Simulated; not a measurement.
# Zr4C2S2, PBE: a self-consistent calculation at fixed positions

Program: an electronic-structure code (development build), plane waves with its own PAW datasets. The cell is strained, with displaced atoms. It was generated, and needn't be a real material.

## Input

Lengths are in Å, energies in eV and positions fractional. Keys for the starting density, mixing and convergence are left out.

```yaml
crystal:
  lattice:
    - [1.652497, 2.863063, -0.000334]
    - [-1.653658, 2.863734, -0.000762]
    - [0.001524, -0.002256, 11.782551]
  atoms:
    - { symbol: Zr, position: [0.317658, 0.315963, 0.095898] }
    - { symbol: Zr, position: [0.654789, 0.658575, 0.596921] }
    - { symbol: Zr, position: [0.315163, 0.328207, 0.409285] }
    - { symbol: Zr, position: [0.691905, 0.664913, 0.899429] }
    - { symbol: C, position: [0.014646, 0.974235, 0.990331] }
    - { symbol: C, position: [0.006009, 0.993281, 0.500436] }
    - { symbol: S, position: [0.633839, 0.672021, 0.24693] }
    - { symbol: S, position: [0.325294, 0.325697, 0.749485] }
kpoints:
  mp_grid: { grid: [6, 6, 2], shift: [0.0, 0.0, 0.5] }
magnetization:
  spin_polarized: false
scf:
  occupations: { method: fermi_dirac }
  lower_state_search: "off"
hamiltonian:
  pseudopotentials: { kind: paw }
  xc: pbe
basis:
  ecutwfc: 420
```

## Result

- Free energy: -19050.9705 eV per cell, -2381.3713 eV per atom (its zero depends on the PAW datasets)
- Energy extrapolated to zero smearing: -19050.9497 eV per cell
- Valence electrons: 68
- k-points at the start of the run: 36
- Spin: not polarised

Electrons near each atom are the smooth valence density's integral over a sphere (radii in Å: Zr 1.40, C 1.06, S 1.32). The spheres may overlap, only waves up to 11 Å⁻¹ are summed, and the values aren't ionic charges.

| Atom | Electrons |
|---|---|
| Zr 1 | 10.45 |
| Zr 2 | 10.56 |
| Zr 3 | 10.56 |
| Zr 4 | 10.60 |
| C 5 | 4.09 |
| C 6 | 4.14 |
| S 7 | 5.61 |
| S 8 | 5.68 |

Long-wave Fourier components of the smooth valence density, as the integral over the cell of the density times exp(-iG·r), in electrons:

| h k l | d, Å | Re | Im |
|---|---|---|---|
| 0 0 1 | 11.783 | -0.27 | 0.89 |
| 0 0 2 | 5.891 | 11.3 | 0.08 |
| 0 0 3 | 3.928 | -1.51 | 0.24 |
| 0 0 4 | 2.946 | -7.27 | 0.92 |
| 0 1 0 | 2.864 | -8.46 | -0.07 |
| 1 1 0 | 2.863 | -10.5 | -1.14 |
| 1 0 0 | 2.863 | -7.80 | -1.04 |
| 0 1 -1 | 2.783 | 7.19 | 0.84 |
| 1 1 -1 | 2.783 | -7.10 | 0.27 |
| 0 1 1 | 2.783 | -6.21 | -0.25 |
| 1 1 1 | 2.782 | 4.73 | 0.77 |
| 1 0 1 | 2.782 | -6.38 | 0.64 |
| 1 0 -1 | 2.782 | 8.15 | 0.29 |
| 0 1 -2 | 2.576 | 2.88 | -0.41 |

This state isn't known to be the ground state.
